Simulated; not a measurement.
# Co6B18V6, r2SCAN: a self-consistent calculation at fixed positions

Program: an electronic-structure code (development build), plane waves with its own PAW datasets. The cell is a slab in vacuum. It was generated, and needn't be a real material.

## Input

Lengths are in Å, energies in eV and positions fractional. Keys for the starting density, mixing and convergence are left out.

```yaml
crystal:
  lattice:
    - [8.877125, 0.0, 0.0]
    - [0.010275, 2.992656, 0.0]
    - [0.0, 0.0, 25.34266238]
  atoms:
    - { symbol: Co, position: [0.610597, 0.747741, 0.35132824] }
    - { symbol: Co, position: [0.659304, 0.760572, 0.46168268] }
    - { symbol: Co, position: [0.725353, 0.72631, 0.57919052] }
    - { symbol: Co, position: [0.452857, 0.243727, 0.41932042] }
    - { symbol: Co, position: [0.522353, 0.21833, 0.53301844] }
    - { symbol: Co, position: [0.573223, 0.241259, 0.64846304] }
    - { symbol: B, position: [0.734617, 0.744442, 0.40192032] }
    - { symbol: B, position: [0.789984, 0.732712, 0.51314244] }
    - { symbol: B, position: [0.858943, 0.728324, 0.6320082] }
    - { symbol: B, position: [0.319374, 0.223493, 0.36473778] }
    - { symbol: B, position: [0.388199, 0.222525, 0.48272226] }
    - { symbol: B, position: [0.446538, 0.232181, 0.593355] }
    - { symbol: V, position: [0.191299, 0.759576, 0.43403109] }
    - { symbol: V, position: [0.258573, 0.77774, 0.55364138] }
    - { symbol: V, position: [0.332333, 0.674362, 0.6645972] }
    - { symbol: V, position: [0.85425, 0.240148, 0.3354028] }
    - { symbol: V, position: [0.925854, 0.251261, 0.44596037] }
    - { symbol: V, position: [0.992908, 0.232596, 0.5604933] }
    - { symbol: B, position: [0.3774, 0.773449, 0.36713931] }
    - { symbol: B, position: [0.436552, 0.741955, 0.47876609] }
    - { symbol: B, position: [0.490417, 0.730412, 0.5961076] }
    - { symbol: B, position: [0.699054, 0.267829, 0.40517114] }
    - { symbol: B, position: [0.739866, 0.228911, 0.51579908] }
    - { symbol: B, position: [0.827601, 0.251009, 0.63060871] }
    - { symbol: B, position: [0.983571, 0.720654, 0.39121299] }
    - { symbol: B, position: [0.037626, 0.73933, 0.50224719] }
    - { symbol: B, position: [0.102871, 0.699917, 0.62044599] }
    - { symbol: B, position: [0.078753, 0.233099, 0.3809711] }
    - { symbol: B, position: [0.128738, 0.241426, 0.49904195] }
    - { symbol: B, position: [0.207227, 0.210886, 0.60887657] }
kpoints:
  mp_grid: { grid: [2, 6, 1], shift: [0.5, 0.0, 0.0] }
magnetization:
  spin_polarized: false
scf:
  occupations: { method: fermi_dirac, width: 0.0157 }
  lower_state_search: "off"
hamiltonian:
  pseudopotentials: { kind: paw }
  xc: r2scan
efield:
  axis: 3
  dipole_correction: true
  amplitude: 0.135
basis:
  ecutwfc: 500
```

## Result

- Free energy: -51099.5431 eV per cell, -1703.3181 eV per atom (its zero depends on the PAW datasets)
- Energy extrapolated to zero smearing: -51099.5342 eV per cell
- Valence electrons: 234
- k-points at the start of the run: 6
- Spin: not polarised

Electrons near each atom are the smooth valence density's integral over a sphere (radii in Å: Co 1.39, B 1.15, V 1.40). The spheres may overlap, only waves up to 11 Å⁻¹ are summed, and the values aren't ionic charges.

| Atom | Electrons |
|---|---|
| Co 1 | 17.26 |
| Co 2 | 18.41 |
| Co 3 | 17.96 |
| Co 4 | 18.14 |
| Co 5 | 18.29 |
| Co 6 | 17.09 |
| B 7 | 4.73 |
| B 8 | 4.22 |
| B 9 | 3.71 |
| B 10 | 3.52 |
| B 11 | 4.35 |
| B 12 | 4.44 |
| V 13 | 12.72 |
| V 14 | 12.88 |
| V 15 | 12.13 |
| V 16 | 12.14 |
| V 17 | 12.96 |
| V 18 | 12.90 |
| B 19 | 3.54 |
| B 20 | 3.77 |
| B 21 | 3.76 |
| B 22 | 3.85 |
| B 23 | 3.77 |
| B 24 | 3.52 |
| B 25 | 3.45 |
| B 26 | 3.55 |
| B 27 | 3.03 |
| B 28 | 3.23 |
| B 29 | 3.55 |
| B 30 | 3.39 |

Long-wave Fourier components of the smooth valence density, as its integral over the cell times exp(-iG·r), in electrons:

| h k l | d, Å | Re | Im |
|---|---|---|---|
| 0 0 1 | 25.343 | -189 | -1.43 |
| 0 0 2 | 12.671 | 85.1 | 2.14 |
| 1 0 0 | 8.877 | -40.1 | 25.7 |
| 0 0 3 | 8.448 | 7.11 | -1.91 |
| 1 0 1 | 8.378 | 41.3 | -26.5 |
| 1 0 -1 | 8.378 | 17.5 | -11.3 |
| 1 0 2 | 7.271 | -15.2 | 9.83 |
| 1 0 -2 | 7.271 | 3.47 | -1.64 |
| 0 0 4 | 6.336 | -40.9 | 1.03 |
| 1 0 3 | 6.120 | -18.4 | 11.9 |
| 1 0 -3 | 6.120 | -6.56 | 2.98 |
| 1 0 4 | 5.157 | 30.6 | -20.0 |
| 1 0 -4 | 5.157 | -4.24 | 4.49 |
| 0 0 5 | 5.069 | 24.2 | 0.12 |

This state isn't known to be the ground state.
